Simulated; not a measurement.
# Na6P2S7, r2SCAN: a self-consistent calculation at fixed positions

Program: an electronic-structure code (development build), plane waves with its own PAW datasets. The cell is a crystal's, with a point defect. It was generated, and needn't be a real material.

## Input

Lengths are in Å, energies in eV and positions fractional. Keys for the starting density, mixing and convergence are left out.

```yaml
crystal:
  lattice:
    - [7.075721, 0.022302, 0.008825]
    - [0.022302, 7.134777, -0.021039]
    - [0.008982, -0.021415, 7.266844]
  atoms:
    - { symbol: Na, position: [0.987399, 0.49265, 0.4204] }
    - { symbol: Na, position: [0.4993, 0.004863, 0.570191] }
    - { symbol: Na, position: [0.494982, 0.006802, 0.079075] }
    - { symbol: Na, position: [0.001042, 0.508857, 0.925031] }
    - { symbol: Na, position: [0.024977, 0.009967, 0.000624] }
    - { symbol: Na, position: [0.525163, 0.494249, 0.489207] }
    - { symbol: P, position: [0.011747, 0.013433, 0.491903] }
    - { symbol: P, position: [0.508633, 0.508987, 0.015255] }
    - { symbol: S, position: [0.315847, 0.339916, 0.162844] }
    - { symbol: S, position: [0.690758, 0.644551, 0.170275] }
    - { symbol: S, position: [0.64819, 0.303435, 0.833995] }
    - { symbol: S, position: [0.797933, 0.161662, 0.357579] }
    - { symbol: S, position: [0.863405, 0.811728, 0.660255] }
    - { symbol: S, position: [0.199965, 0.858218, 0.333512] }
    - { symbol: S, position: [0.152758, 0.199911, 0.667819] }
kpoints:
  mp_grid: { grid: [3, 3, 3], shift: [0.0, 0.5, 0.5] }
magnetization:
  spin_polarized: false
scf:
  occupations: { method: fermi_dirac }
  lower_state_search: "off"
hamiltonian:
  pseudopotentials: { kind: paw }
  xc: r2scan
total_charge: 1
basis:
  ecutwfc: 500
```

## Result

- Free energy: -16808.1051 eV per cell, -1120.5403 eV per atom (its zero depends on the PAW datasets)
- Energy extrapolated to zero smearing: -16808.0353 eV per cell
- Valence electrons: 105
- k-points at the start of the run: 14
- Spin: not polarised

Electrons near each atom are the smooth valence density's integral over a sphere (radii in Å: Na 1.40, P 1.39, S 1.32). The spheres may overlap, only waves up to 11 Å⁻¹ are summed, and the values aren't ionic charges.

| Atom | Electrons |
|---|---|
| Na 1 | 8.21 |
| Na 2 | 8.20 |
| Na 3 | 8.19 |
| Na 4 | 8.15 |
| Na 5 | 8.15 |
| Na 6 | 8.16 |
| P 7 | 5.21 |
| P 8 | 4.98 |
| S 9 | 5.34 |
| S 10 | 5.49 |
| S 11 | 5.26 |
| S 12 | 5.40 |
| S 13 | 5.32 |
| S 14 | 5.40 |
| S 15 | 5.38 |

Long-wave Fourier components of the smooth valence density, as its integral over the cell times exp(-iG·r), in electrons:

| h k l | d, Å | Re | Im |
|---|---|---|---|
| 0 0 1 | 7.267 | -3.59 | -6.02 |
| 0 1 0 | 7.135 | 1.89 | -7.41 |
| 1 0 0 | 7.076 | 2.48 | 4.33 |
| 0 1 -1 | 5.106 | -2.92 | -3.16 |
| 0 1 1 | 5.076 | 4.07 | 0.96 |
| 1 0 1 | 5.076 | -1.41 | 2.50 |
| 1 0 -1 | 5.063 | 4.26 | -5.70 |
| 1 1 0 | 5.040 | -5.91 | -2.47 |
| 1 -1 0 | 5.008 | 0.44 | -8.61 |
| 1 1 -1 | 4.146 | 0.46 | 4.20 |
| 1 1 1 | 4.137 | -4.93 | -2.29 |
| 1 -1 1 | 4.135 | 3.80 | -0.05 |
| 1 -1 -1 | 4.112 | 0.15 | -3.06 |
| 0 0 2 | 3.633 | 24.1 | -1.73 |

This state isn't known to be the ground state.
